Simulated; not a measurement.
# Rh3Si2Lu, PBE0: a self-consistent calculation at fixed positions

Program: an electronic-structure code (development build), plane waves with its own PAW datasets. The cell is a known structure type with other elements put in, then strained and with its atoms displaced. It was generated, and needn't be a real material.

## Input

Lengths are in Å, energies in eV and positions fractional. Keys for the starting density, mixing and convergence are left out.

```yaml
crystal:
  lattice:
    - [5.853468, 0.04069, -0.145439]
    - [2.891477, -5.111613, -0.241748]
    - [0.137315, -0.11257, -3.320274]
  atoms:
    - { symbol: Rh, position: [0.477778, 0.526246, 0.501648] }
    - { symbol: Rh, position: [0.004149, 0.487553, 0.479581] }
    - { symbol: Si, position: [0.346564, 0.345102, 0.983511] }
    - { symbol: Si, position: [0.677995, 0.625523, 0.956479] }
    - { symbol: Lu, position: [0.980447, 0.963779, 0.99432] }
    - { symbol: Rh, position: [0.551245, 0.014298, 0.468367] }
kpoints:
  mp_grid: { grid: [2, 2, 4], shift: [0, 0, 0] }
magnetization:
  spin_polarized: false
scf:
  occupations: { method: fermi_dirac }
hamiltonian:
  pseudopotentials: { kind: paw }
  xc: pbe0
basis:
  ecutwfc: 420
```

## Result

The hybrid ran on the mesh above. Its free energy and density were then corrected to a 4×4×5 mesh, by adding the change that a PBE run showed between the two meshes.

- Free energy: -35220.6758 eV per cell, -5870.1126 eV per atom (its zero depends on the PAW datasets)
- Valence electrons: 84
- k-points at the start of the run: 12
- Spin: not polarised

Electrons near each atom are the smooth valence density's integral over a sphere (radii in Å: Rh 1.40, Si 1.40, Lu 1.40). The spheres may overlap, only waves up to 11 Å⁻¹ are summed, and the values aren't ionic charges.

| Atom | Electrons |
|---|---|
| Rh 1 | 16.84 |
| Rh 2 | 16.59 |
| Si 3 | 4.22 |
| Si 4 | 4.04 |
| Lu 5 | 22.71 |
| Rh 6 | 16.49 |

Long-wave Fourier components of the smooth valence density, as its integral over the cell times exp(-iG·r), in electrons:

| h k l | d, Å | Re | Im |
|---|---|---|---|
| 0 1 0 | 5.123 | 3.35 | 4.47 |
| 1 0 0 | 5.113 | 5.10 | 5.02 |
| 1 1 0 | 5.037 | 5.11 | 12.0 |
| 0 0 1 | 3.310 | -13.8 | -2.48 |
| 1 -1 0 | 2.971 | 7.98 | 4.60 |
| 1 2 0 | 2.926 | 6.69 | 17.9 |
| 2 1 0 | 2.921 | 3.52 | -0.90 |
| 1 1 1 | 2.889 | 25.0 | 6.30 |
| 0 1 1 | 2.870 | 24.8 | 3.12 |
| 1 0 1 | 2.811 | 25.3 | 1.46 |
| 1 0 -1 | 2.748 | 24.1 | -0.33 |
| 0 1 -1 | 2.699 | 24.9 | 4.00 |
| 1 1 -1 | 2.658 | 22.3 | -1.11 |
| 0 2 0 | 2.561 | 40.6 | 3.52 |

This state isn't known to be the ground state.
